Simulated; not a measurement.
# Ru3S2In2, HSE06: a self-consistent calculation at fixed positions

Program: an electronic-structure code (development build), plane waves with its own PAW datasets. The cell is a known structure type with other elements put in, then strained and with its atoms displaced. It was generated, and needn't be a real material.

## Input

Lengths are in Å, energies in eV and positions fractional. Keys for the starting density, mixing and convergence are left out.

```yaml
crystal:
  lattice:
    - [2.66994, 4.863564, -0.05915]
    - [-2.697315, 4.879369, -0.066035]
    - [0.014748, -3.306674, 4.614686]
  atoms:
    - { symbol: Ru, position: [0.020121, 0.981622, 0.506868] }
    - { symbol: Ru, position: [0.484064, 0.008612, 0.468186] }
    - { symbol: Ru, position: [0.026091, 0.526232, 0.511827] }
    - { symbol: S, position: [0.309842, 0.27133, 0.898381] }
    - { symbol: S, position: [0.731938, 0.698374, 0.165315] }
    - { symbol: In, position: [0.473252, 0.512765, 0.513949] }
    - { symbol: In, position: [0.964189, 0.04001, 0.960445] }
kpoints:
  mp_grid: { grid: [2, 2, 2], shift: [0, 0, 0] }
magnetization:
  spin_polarized: false
scf:
  occupations: { method: fermi_dirac, width: 0.0319 }
hamiltonian:
  pseudopotentials: { kind: paw }
  xc: hse06
basis:
  ecutwfc: 420
```

## Result

The hybrid ran on the mesh above. Its free energy and density were then corrected to a 4×4×4 mesh, by adding the change that a PBE run showed between the two meshes.

- Free energy: -30649.7601 eV per cell, -4378.5372 eV per atom (its zero depends on the PAW datasets)
- Valence electrons: 86
- k-points at the start of the run: 8
- Spin: not polarised

Electrons near each atom are the smooth valence density's integral over a sphere (radii in Å: Ru 1.40, S 1.32, In 1.40). The spheres may overlap, only waves up to 11 Å⁻¹ are summed, and the values aren't ionic charges.

| Atom | Electrons |
|---|---|
| Ru 1 | 15.58 |
| Ru 2 | 15.53 |
| Ru 3 | 15.68 |
| S 4 | 5.42 |
| S 5 | 6.01 |
| In 6 | 11.71 |
| In 7 | 11.56 |

Long-wave Fourier components of the smooth valence density, as its integral over the cell times exp(-iG·r), in electrons:

| h k l | d, Å | Re | Im |
|---|---|---|---|
| 1 1 -1 | 4.627 | 9.88 | -10.5 |
| 0 0 1 | 4.572 | -32.6 | 1.17 |
| 0 1 0 | 4.437 | 10.5 | 1.04 |
| 1 0 0 | 4.423 | 10.2 | -4.15 |
| 1 1 0 | 3.923 | 0.66 | 4.03 |
| 0 1 -1 | 3.910 | -0.21 | -6.19 |
| 1 0 -1 | 3.890 | -0.11 | 2.46 |
| 1 1 -2 | 2.838 | 6.98 | 4.93 |
| 1 2 -1 | 2.785 | 9.02 | -1.24 |
| 2 1 -1 | 2.771 | 8.23 | -0.17 |
| 1 0 1 | 2.754 | 6.52 | 9.10 |
| 0 1 1 | 2.753 | 7.25 | -5.48 |
| 1 -1 0 | 2.684 | 7.77 | 0.38 |
| 1 2 -2 | 2.404 | 8.06 | -2.52 |

This state isn't known to be the ground state.
